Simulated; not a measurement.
# Si2Sr2Ag2, PBE: a self-consistent calculation at fixed positions

Program: an electronic-structure code (development build), plane waves with its own PAW datasets. The cell is a known structure type with other elements put in, then strained and with its atoms displaced. It was generated, and needn't be a real material.

## Input

Lengths are in Å, energies in eV and positions fractional. Keys for the starting density, mixing and convergence are left out.

```yaml
crystal:
  lattice:
    - [4.518596, -0.014511, -0.03974]
    - [-2.271865, 3.742028, -0.038758]
    - [-0.074181, -0.126368, 8.118699]
  atoms:
    - { symbol: Si, position: [0.379251, 0.685844, 0.269813] }
    - { symbol: Si, position: [0.613285, 0.320411, 0.739015] }
    - { symbol: Sr, position: [0.993115, 0.97996, 0.028315] }
    - { symbol: Sr, position: [0.95941, 0.994539, 0.496509] }
    - { symbol: Ag, position: [0.379328, 0.71852, 0.750087] }
    - { symbol: Ag, position: [0.720249, 0.39851, 0.258247] }
kpoints:
  mp_grid: { grid: [5, 5, 3], shift: [0.0, 0.0, 0.0] }
magnetization:
  spin_polarized: false
scf:
  occupations: { method: fermi_dirac }
  lower_state_search: "off"
hamiltonian:
  pseudopotentials: { kind: paw }
  xc: pbe
basis:
  ecutwfc: 420
```

## Result

- Free energy: -23541.9463 eV per cell, -3923.6577 eV per atom (its zero depends on the PAW datasets)
- Energy extrapolated to zero smearing: -23541.8694 eV per cell
- Valence electrons: 66
- k-points at the start of the run: 38
- Spin: not polarised

Electrons near each atom are the smooth valence density's integral over a sphere (radii in Å: Si 1.40, Sr 1.40, Ag 1.40). The spheres may overlap, only waves up to 11 Å⁻¹ are summed, and the values aren't ionic charges.

| Atom | Electrons |
|---|---|
| Si 1 | 3.37 |
| Si 2 | 3.38 |
| Sr 3 | 8.09 |
| Sr 4 | 8.16 |
| Ag 5 | 18.29 |
| Ag 6 | 18.30 |

Long-wave Fourier components of the smooth valence density, as its integral over the cell times exp(-iG·r), in electrons:

| h k l | d, Å | Re | Im |
|---|---|---|---|
| 0 0 1 | 8.115 | -1.74 | -1.70 |
| 0 0 2 | 4.057 | -21.9 | -0.11 |
| 1 -1 0 | 3.877 | -3.53 | 0.02 |
| 1 0 0 | 3.853 | -4.48 | 6.02 |
| 0 1 0 | 3.733 | -4.31 | 6.58 |
| 1 0 -1 | 3.524 | -20.8 | 6.89 |
| 1 -1 1 | 3.500 | -20.9 | -3.36 |
| 1 -1 -1 | 3.498 | 21.8 | 1.23 |
| 1 0 1 | 3.439 | 21.5 | -10.3 |
| 0 1 -1 | 3.433 | 19.3 | -6.45 |
| 0 1 1 | 3.352 | -18.1 | 8.00 |
| 1 0 -2 | 2.839 | 21.4 | -0.63 |
| 1 -1 2 | 2.804 | 20.7 | -0.65 |
| 1 -1 -2 | 2.802 | 19.5 | 3.08 |

This state isn't known to be the ground state.
